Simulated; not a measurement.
# Ba2CaFN6, a composed functional: a self-consistent calculation at fixed positions

Program: an electronic-structure code (development build), plane waves with its own PAW datasets. The cell is a known structure type with other elements put in, then strained and with its atoms displaced. It was generated, and needn't be a real material.

## Input

Lengths are in Å, energies in eV and positions fractional. Keys for the starting density, mixing and convergence are left out.

```yaml
crystal:
  lattice:
    - [-0.010803, 4.057098, 4.039418]
    - [4.12968, -0.006524, 4.035139]
    - [4.143313, 4.066452, -0.020158]
  atoms:
    - { symbol: Ba, position: [0.241207, 0.241634, 0.255929] }
    - { symbol: Ba, position: [0.764627, 0.794761, 0.716829] }
    - { symbol: Ca, position: [0.983076, 0.0516, 0.975212] }
    - { symbol: F, position: [0.528811, 0.489863, 0.524438] }
    - { symbol: "N", position: [0.737768, 0.282622, 0.261761] }
    - { symbol: "N", position: [0.253418, 0.758938, 0.288925] }
    - { symbol: "N", position: [0.311166, 0.694402, 0.732803] }
    - { symbol: "N", position: [0.7384, 0.235018, 0.718509] }
    - { symbol: "N", position: [0.239377, 0.313839, 0.722622] }
    - { symbol: "N", position: [0.761209, 0.739687, 0.228334] }
kpoints:
  mp_grid: { grid: [2, 2, 2], shift: [0, 0, 0] }
magnetization:
  spin_polarized: false
scf:
  occupations: { method: cold, width: 0.0136 }
hamiltonian:
  pseudopotentials: { kind: paw }
  xc: { exchange: pbesol, correlation: pbesol, exx: { coeff: 0.086 } }
basis:
  ecutwfc: 420
```

## Result

The hybrid ran on the mesh above. Its free energy and density were then corrected to a 4×4×4 mesh, by adding the change that a PBEsol run showed between the two meshes.

- Free energy: -16596.2289 eV per cell, -1659.6229 eV per atom (its zero depends on the PAW datasets)
- Valence electrons: 67
- k-points at the start of the run: 8
- Spin: not polarised

Electrons near each atom are the smooth valence density's integral over a sphere (radii in Å: Ba 1.40, Ca 1.40, F 0.96, N 1.02). The spheres may overlap, only waves up to 11 Å⁻¹ are summed, and the values aren't ionic charges.

| Atom | Electrons |
|---|---|
| Ba 1 | 7.47 |
| Ba 2 | 7.51 |
| Ca 3 | 9.23 |
| F 4 | 6.59 |
| N 5 | 4.43 |
| N 6 | 4.34 |
| N 7 | 4.40 |
| N 8 | 4.57 |
| N 9 | 4.42 |
| N 10 | 4.39 |

Long-wave Fourier components of the smooth valence density, as its integral over the cell times exp(-iG·r), in electrons:

| h k l | d, Å | Re | Im |
|---|---|---|---|
| 0 0 1 | 4.733 | -2.79 | 1.92 |
| 1 0 0 | 4.718 | 0.79 | 2.27 |
| 0 1 0 | 4.712 | -0.45 | -2.91 |
| 1 1 1 | 4.702 | -5.02 | 1.20 |
| 0 1 1 | 4.142 | 9.95 | -2.22 |
| 1 0 1 | 4.065 | 9.50 | -0.66 |
| 1 1 0 | 4.047 | 10.3 | 0.23 |
| 1 0 -1 | 2.903 | 10.8 | 1.27 |
| 1 1 2 | 2.902 | 11.1 | -0.12 |
| 1 -1 0 | 2.900 | 10.4 | 3.96 |
| 1 2 1 | 2.886 | 10.0 | -2.79 |
| 0 1 -1 | 2.874 | 9.63 | -0.66 |
| 2 1 1 | 2.862 | 10.0 | -3.85 |
| 0 1 2 | 2.494 | 1.43 | 1.52 |

This state isn't known to be the ground state.
